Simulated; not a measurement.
# GeMn3N, a composed functional: a self-consistent calculation at fixed positions

Program: an electronic-structure code (development build), plane waves with its own PAW datasets. The cell is a known structure type with other elements put in, then strained and with its atoms displaced. It was generated, and needn't be a real material.

## Input

Lengths are in Å, energies in eV and positions fractional. Keys for the starting density, mixing and convergence are left out.

```yaml
crystal:
  lattice:
    - [4.043368, -0.071746, -0.050209]
    - [-0.071746, 3.740876, -0.120424]
    - [-0.050209, -0.120424, 3.59278]
  atoms:
    - { symbol: Ge, position: [0.990833, 0.986428, 0.982967] }
    - { symbol: Mn, position: [0.020578, 0.482065, 0.530674], spin: 4.5 }
    - { symbol: Mn, position: [0.513471, 0.015037, 0.464997], spin: 4.5 }
    - { symbol: Mn, position: [0.512374, 0.501653, 0.995444], spin: 4.5 }
    - { symbol: "N", position: [0.479687, 0.502242, 0.507325] }
kpoints:
  mp_grid: { grid: [5, 5, 5], shift: [0, 0, 0] }
magnetization:
  spin_polarized: true
scf:
  occupations: { method: fermi_dirac }
hamiltonian:
  pseudopotentials: { kind: paw }
  xc: { exchange: pbe, correlation: pbe, exx: { coeff: 0.24 } }
basis:
  ecutwfc: 420
```

## Result

- Free energy: -16373.6054 eV per cell, -3274.7211 eV per atom (its zero depends on the PAW datasets)
- Energy extrapolated to zero smearing: -16373.5988 eV per cell
- Valence electrons: 64
- k-points at the start of the run: 63
- Spin: collinear
- Total spin moment of the cell: about 2.9 μB

Electrons near each atom are the smooth valence density's integral over a sphere (radii in Å: Ge 1.40, Mn 1.40, N 1.02). The spheres may overlap, only waves up to 11 Å⁻¹ are summed, and the values aren't ionic charges. The spin moments are the program's own, from other spheres that don't overlap.

| Atom | Electrons | Spin moment, μB |
|---|---|---|
| Ge 1 | 13.35 | -0.01 |
| Mn 2 | 15.12 | -3.00 |
| Mn 3 | 15.39 | 2.75 |
| Mn 4 | 15.69 | 2.65 |
| N 5 | 5.50 | -0.01 |

Long-wave Fourier components of the smooth valence density, as its integral over the cell times exp(-iG·r), in electrons:

| h k l | d, Å | Re | Im |
|---|---|---|---|
| 1 0 0 | 4.040 | -4.95 | 0.54 |
| 0 1 0 | 3.733 | -4.70 | -1.32 |
| 0 0 1 | 3.586 | -4.14 | 1.34 |
| 1 -1 0 | 2.796 | 2.76 | 1.84 |
| 1 0 -1 | 2.720 | 2.05 | -2.44 |
| 1 1 0 | 2.691 | 2.47 | 2.71 |
| 0 1 -1 | 2.676 | 2.46 | 6.23 |
| 1 0 1 | 2.645 | 2.73 | 6.57 |
| 0 1 1 | 2.504 | 2.24 | -0.59 |
| 1 -1 1 | 2.238 | 29.5 | -1.57 |
| 1 1 -1 | 2.225 | 29.6 | -2.91 |
| 1 -1 -1 | 2.173 | 29.4 | -4.40 |
| 1 1 1 | 2.087 | 28.2 | -0.08 |
| 2 0 0 | 2.020 | 31.9 | -3.04 |

This state isn't known to be the ground state.
